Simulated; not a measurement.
# WC, r2SCAN: a self-consistent calculation at fixed positions

Program: an electronic-structure code (development build), plane waves with its own PAW datasets. The cell matches entry 2102280 of the Crystallography Open Database, at 1.006 times its volume per atom.

## Input

Lengths are in Å, energies in eV and positions fractional. Keys for the starting density, mixing and convergence are left out.

```yaml
crystal:
  lattice:
    - [2.90783488, 0.0, 0.0]
    - [-1.45391744, 2.51826297, 0.0]
    - [0.0, 0.0, 2.83458033]
  atoms:
    - { symbol: W, position: [0.0, 0.0, 0.0] }
    - { symbol: C, position: [0.66667, 0.33333, 0.5] }
kpoints:
  mp_grid: { grid: [7, 7, 6], shift: [0.0, 0.0, 0.0] }
magnetization:
  spin_polarized: false
scf:
  occupations: { method: fermi_dirac }
  lower_state_search: "off"
hamiltonian:
  pseudopotentials: { kind: paw }
  xc: r2scan
basis:
  ecutwfc: 500
```

## Result

- Free energy: -10649.3200 eV per cell, -5324.6600 eV per atom (its zero depends on the PAW datasets)
- Energy extrapolated to zero smearing: -10649.3140 eV per cell
- Valence electrons: 18
- k-points at the start of the run: 32
- Spin: not polarised

Electrons near each atom are the smooth valence density's integral over a sphere (radii in Å: W 1.40, C 1.06). The spheres may overlap, only waves up to 11 Å⁻¹ are summed, and the values aren't ionic charges.

| Atom | Electrons |
|---|---|
| W 1 | 12.98 |
| C 2 | 4.11 |

Long-wave Fourier components of the smooth valence density, as its integral over the cell times exp(-iG·r), in electrons:

| h k l | d, Å | Re | Im |
|---|---|---|---|
| 0 0 1 | 2.835 | 4.62 | 0.00 |
| 0 1 0 | 2.518 | 4.86 | -1.63 |
| 1 0 0 | 2.518 | 4.86 | 1.63 |
| 1 -1 0 | 2.518 | 4.86 | -1.63 |
| 0 1 1 | 1.883 | 3.92 | 0.93 |
| 0 1 -1 | 1.883 | 3.92 | 0.93 |
| 1 0 1 | 1.883 | 3.92 | -0.93 |
| 1 0 -1 | 1.883 | 3.92 | -0.93 |
| 1 -1 1 | 1.883 | 3.92 | 0.93 |
| 1 -1 -1 | 1.883 | 3.92 | 0.93 |
| 1 1 0 | 1.454 | 2.05 | 0.00 |
| 1 -2 0 | 1.454 | 2.05 | 0.00 |
| 2 -1 0 | 1.454 | 2.05 | 0.00 |
| 0 0 2 | 1.417 | 1.86 | 0.00 |

This state isn't known to be the ground state.
